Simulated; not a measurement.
# Cr2, PBE: a self-consistent calculation at fixed positions

Program: an electronic-structure code (development build), plane waves with its own PAW datasets. The cell is a known structure type with other elements put in, at an estimated volume. It was generated, and needn't be a real material.

## Input

Lengths are in Å, energies in eV and positions fractional. Keys for the starting density, mixing and convergence are left out.

```yaml
crystal:
  lattice:
    - [2.61531625, 0.0, 0.0]
    - [0.0, 2.61531625, 0.0]
    - [0.0, 0.0, 3.69861571]
  atoms:
    - { symbol: Cr, position: [0.0, 0.0, 0.0], spin: 2.66, spin_axis: [-0.75601, -0.64856, -0.08847] }
    - { symbol: Cr, position: [0.5, 0.5, 0.5], spin: 2.66, spin_axis: [-0.38084, 0.54576, -0.7464] }
kpoints:
  mp_grid: { grid: [7, 7, 5], shift: [0.5, 0.5, 0.0] }
magnetization:
  noncollinear: true
  spin_orbit: false
scf:
  occupations: { method: fermi_dirac, width: 0.0406 }
hamiltonian:
  pseudopotentials: { kind: paw }
  xc: pbe
basis:
  ecutwfc: 420
```

## Result

The moments were held by a constraint that the input above leaves out: spin_locking {"lock_directions": true}.

- Free energy: -6754.6324 eV per cell, -3377.3162 eV per atom (its zero depends on the PAW datasets)
- Energy extrapolated to zero smearing: -6754.6208 eV per cell
- Valence electrons: 28
- k-points at the start of the run: 30
- Spin: spinor wavefunctions, with every site's spin moment under 0.01 μB

Electrons near each atom are the smooth valence density's integral over a sphere (radii in Å: Cr 1.40). The spheres may overlap, only waves up to 11 Å⁻¹ are summed, and the values aren't ionic charges.

| Atom | Electrons |
|---|---|
| Cr 1 | 13.71 |
| Cr 2 | 13.71 |

Long-wave Fourier components of the smooth valence density, as its integral over the cell times exp(-iG·r), in electrons:

| h k l | d, Å | Re | Im |
|---|---|---|---|
| 0 1 1 | 2.135 | 14.0 | 0.00 |
| 0 1 -1 | 2.135 | 14.0 | 0.00 |
| 1 0 1 | 2.135 | 14.0 | 0.00 |
| 1 0 -1 | 2.135 | 14.0 | 0.00 |
| 1 1 0 | 1.849 | 11.9 | 0.00 |
| 1 -1 0 | 1.849 | 11.9 | 0.00 |
| 0 0 2 | 1.849 | 11.9 | 0.00 |
| 0 2 0 | 1.308 | 6.95 | 0.00 |
| 2 0 0 | 1.308 | 6.95 | 0.00 |
| 1 1 2 | 1.308 | 6.95 | 0.00 |
| 1 1 -2 | 1.308 | 6.95 | 0.00 |
| 1 -1 2 | 1.308 | 6.95 | 0.00 |
| 1 -1 -2 | 1.308 | 6.95 | 0.00 |
| 1 2 1 | 1.115 | 4.57 | 0.00 |
